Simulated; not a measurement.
# FeSnAg2Se4, r2SCAN: a self-consistent calculation at fixed positions

Program: an electronic-structure code (development build), plane waves with its own PAW datasets. The cell is a known structure type with other elements put in, at an estimated volume. It was generated, and needn't be a real material.

## Input

Lengths are in Å, energies in eV and positions fractional. Keys for the starting density, mixing and convergence are left out.

```yaml
crystal:
  lattice:
    - [0.0, 5.982639, 0.0]
    - [5.982639, 0.0, 0.0]
    - [2.99132, 2.99132, -5.711649]
  atoms:
    - { symbol: Fe, position: [0.0, 0.0, 0.0] }
    - { symbol: Sn, position: [0.5, 0.5, 0.0] }
    - { symbol: Ag, position: [0.25, 0.75, 0.5] }
    - { symbol: Ag, position: [0.75, 0.25, 0.5] }
    - { symbol: Se, position: [0.377, 0.377, 0.736] }
    - { symbol: Se, position: [0.623, 0.113, 0.264] }
    - { symbol: Se, position: [0.887, 0.887, 0.736] }
    - { symbol: Se, position: [0.113, 0.623, 0.264] }
kpoints:
  mp_grid: { grid: [4, 4, 3], shift: [0.0, 0.0, 0.5] }
magnetization:
  spin_polarized: false
scf:
  occupations: { method: fermi_dirac }
  lower_state_search: "off"
hamiltonian:
  pseudopotentials: { kind: paw }
  xc: r2scan
total_charge: 1
basis:
  ecutwfc: 500
```

## Result

- Free energy: -47652.7165 eV per cell, -5956.5896 eV per atom (its zero depends on the PAW datasets)
- Energy extrapolated to zero smearing: -47652.6065 eV per cell
- Valence electrons: 131
- k-points at the start of the run: 17
- Spin: not polarised

Electrons near each atom are the smooth valence density's integral over a sphere (radii in Å: Fe 1.40, Sn 1.40, Ag 1.40, Se 1.40). The spheres may overlap, only waves up to 11 Å⁻¹ are summed, and the values aren't ionic charges.

| Atom | Electrons |
|---|---|
| Fe 1 | 15.12 |
| Sn 2 | 12.11 |
| Ag 3 | 18.18 |
| Ag 4 | 18.18 |
| Se 5 | 15.05 |
| Se 6 | 15.05 |
| Se 7 | 15.05 |
| Se 8 | 15.05 |

Long-wave Fourier components of the smooth valence density, as its integral over the cell times exp(-iG·r), in electrons:

| h k l | d, Å | Re | Im |
|---|---|---|---|
| 0 0 1 | 5.712 | -12.6 | 0.00 |
| 0 1 0 | 5.300 | 4.00 | 0.00 |
| 1 0 0 | 5.300 | 4.00 | 0.00 |
| 0 1 1 | 5.300 | 4.00 | 0.00 |
| 1 0 1 | 5.300 | 4.00 | 0.00 |
| 1 -1 0 | 4.230 | -7.19 | 0.00 |
| 1 1 1 | 4.230 | -7.20 | 0.00 |
| 1 1 0 | 3.400 | 48.3 | 46.6 |
| 1 -1 1 | 3.400 | 48.3 | 46.6 |
| 1 -1 -1 | 3.400 | 48.3 | -46.6 |
| 1 1 2 | 3.400 | 48.3 | -46.6 |
| 0 1 -1 | 3.212 | 2.13 | 0.00 |
| 1 0 -1 | 3.212 | 2.13 | 0.00 |
| 0 1 2 | 3.212 | 2.14 | 0.00 |

This state isn't known to be the ground state.
